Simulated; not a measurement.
# O2Sb4Ba4Ag4, a composed functional: a self-consistent calculation at fixed positions

Program: an electronic-structure code (development build), plane waves with its own PAW datasets. The cell is a known structure type with other elements put in, then strained and with its atoms displaced. It was generated, and needn't be a real material.

## Input

Lengths are in Å, energies in eV and positions fractional. Keys for the starting density, mixing and convergence are left out.

```yaml
crystal:
  lattice:
    - [4.986136, 0.113877, 0.144912]
    - [-2.394447, 4.018248, -0.103728]
    - [0.616569, -0.153638, 19.948628]
  atoms:
    - { symbol: O, position: [0.371016, 0.684374, 0.746386] }
    - { symbol: O, position: [0.652765, 0.327977, 0.242699] }
    - { symbol: Sb, position: [0.310535, 0.674934, 0.385908] }
    - { symbol: Sb, position: [0.693951, 0.353254, 0.878664] }
    - { symbol: Sb, position: [0.315135, 0.62907, 0.109343] }
    - { symbol: Sb, position: [0.642072, 0.348124, 0.612191] }
    - { symbol: Ba, position: [0.993958, 0.939029, 0.240098] }
    - { symbol: Ba, position: [0.971456, 0.93344, 0.76064] }
    - { symbol: Ba, position: [0.956316, 0.000731, 0.003884] }
    - { symbol: Ba, position: [0.990662, 0.926043, 0.5145] }
    - { symbol: Ag, position: [0.360972, 0.692815, 0.641757] }
    - { symbol: Ag, position: [0.660637, 0.345287, 0.147896] }
    - { symbol: Ag, position: [0.375872, 0.734347, 0.846573] }
    - { symbol: Ag, position: [0.612479, 0.281393, 0.35488] }
kpoints:
  mp_grid: { grid: [4, 5, 1], shift: [0.0, 0.0, 0.0] }
magnetization:
  spin_polarized: false
scf:
  occupations: { method: gaussian, width: 0.0918 }
  lower_state_search: "off"
hamiltonian:
  pseudopotentials: { kind: paw }
  xc: { exchange: r2scan, correlation: pbe }
basis:
  ecutwfc: 500
```

## Result

- Free energy: -81407.6042 eV per cell, -5814.8289 eV per atom (its zero depends on the PAW datasets)
- Energy extrapolated to zero smearing: -81407.5847 eV per cell
- Valence electrons: 188
- k-points at the start of the run: 11
- Spin: not polarised

Electrons near each atom are the smooth valence density's integral over a sphere (radii in Å: O 0.95, Sb 1.40, Ba 1.40, Ag 1.40). The spheres may overlap, only waves up to 11 Å⁻¹ are summed, and the values aren't ionic charges.

| Atom | Electrons |
|---|---|
| O 1 | 5.67 |
| O 2 | 5.70 |
| Sb 3 | 13.10 |
| Sb 4 | 13.16 |
| Sb 5 | 13.15 |
| Sb 6 | 13.20 |
| Ba 7 | 7.38 |
| Ba 8 | 7.39 |
| Ba 9 | 7.34 |
| Ba 10 | 7.37 |
| Ag 11 | 18.15 |
| Ag 12 | 18.33 |
| Ag 13 | 18.25 |
| Ag 14 | 18.05 |

Long-wave Fourier components of the smooth valence density, as its integral over the cell times exp(-iG·r), in electrons:

| h k l | d, Å | Re | Im |
|---|---|---|---|
| 0 0 1 | 19.920 | -0.23 | 1.49 |
| 0 0 2 | 9.960 | -24.1 | -3.05 |
| 0 0 3 | 6.640 | -5.62 | -0.67 |
| 0 0 4 | 4.980 | -65.5 | -8.66 |
| 1 0 0 | 4.338 | -45.3 | 2.54 |
| 1 0 1 | 4.278 | 22.1 | 2.45 |
| 1 0 -1 | 4.201 | -12.1 | 8.12 |
| 1 -1 0 | 4.158 | -35.3 | -7.27 |
| 1 -1 1 | 4.120 | -24.7 | 3.60 |
| 0 1 0 | 4.071 | -28.8 | 8.54 |
| 1 0 2 | 4.042 | 14.4 | -2.78 |
| 1 -1 -1 | 4.023 | 26.8 | 4.85 |
| 0 1 -1 | 4.003 | 29.3 | -5.53 |
| 0 0 5 | 3.984 | 12.0 | -0.94 |

This state isn't known to be the ground state.
